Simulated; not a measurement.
# W4Ce2, r2SCAN: a self-consistent calculation at fixed positions

Program: an electronic-structure code (development build), plane waves with its own PAW datasets. The cell is a known structure type with other elements put in, at an estimated volume. It was generated, and needn't be a real material.

## Input

Lengths are in Å, energies in eV and positions fractional. Keys for the starting density, mixing and convergence are left out.

```yaml
crystal:
  lattice:
    - [3.846468, 0.0, 0.0]
    - [0.0, 3.846468, 0.0]
    - [0.0, 0.0, 7.859152]
  atoms:
    - { symbol: W, position: [0.0, 0.0, 0.0] }
    - { symbol: W, position: [0.5, 0.5, 0.0] }
    - { symbol: W, position: [0.5, 0.0, 0.63] }
    - { symbol: W, position: [0.0, 0.5, 0.37] }
    - { symbol: Ce, position: [0.5, 0.0, 0.27] }
    - { symbol: Ce, position: [0.0, 0.5, 0.73] }
kpoints:
  mp_grid: { grid: [5, 5, 3], shift: [0.0, 0.0, 0.5] }
magnetization:
  spin_polarized: false
scf:
  occupations: { method: fermi_dirac }
  lower_state_search: standard
hamiltonian:
  pseudopotentials: { kind: paw }
  xc: r2scan
basis:
  ecutwfc: 500
```

## Result

- Free energy: -54758.8258 eV per cell, -9126.4710 eV per atom (its zero depends on the PAW datasets)
- Energy extrapolated to zero smearing: -54758.6680 eV per cell
- Valence electrons: 80
- k-points at the start of the run: 12
- Spin: not polarised

Electrons near each atom are the smooth valence density's integral over a sphere (radii in Å: W 1.40, Ce 1.40). The spheres may overlap, only waves up to 11 Å⁻¹ are summed, and the values aren't ionic charges.

| Atom | Electrons |
|---|---|
| W 1 | 12.65 |
| W 2 | 12.65 |
| W 3 | 12.40 |
| W 4 | 12.40 |
| Ce 5 | 9.98 |
| Ce 6 | 9.98 |

Long-wave Fourier components of the smooth valence density, as its integral over the cell times exp(-iG·r), in electrons:

| h k l | d, Å | Re | Im |
|---|---|---|---|
| 0 0 1 | 7.859 | 5.38 | 0.00 |
| 0 0 2 | 3.930 | 4.69 | 0.00 |
| 0 1 1 | 3.455 | 0.00 | 0.99 |
| 0 1 -1 | 3.455 | 0.00 | -0.99 |
| 1 0 1 | 3.455 | 0.00 | -0.99 |
| 1 0 -1 | 3.455 | 0.00 | 0.99 |
| 0 1 2 | 2.749 | 0.00 | -11.3 |
| 0 1 -2 | 2.749 | 0.00 | 11.3 |
| 1 0 2 | 2.749 | 0.00 | 11.3 |
| 1 0 -2 | 2.749 | 0.00 | -11.3 |
| 1 1 0 | 2.720 | -7.47 | 0.00 |
| 1 -1 0 | 2.720 | -7.47 | 0.00 |
| 0 0 3 | 2.620 | 24.4 | 0.00 |
| 1 1 1 | 2.570 | 21.0 | 0.00 |

This state isn't known to be the ground state.
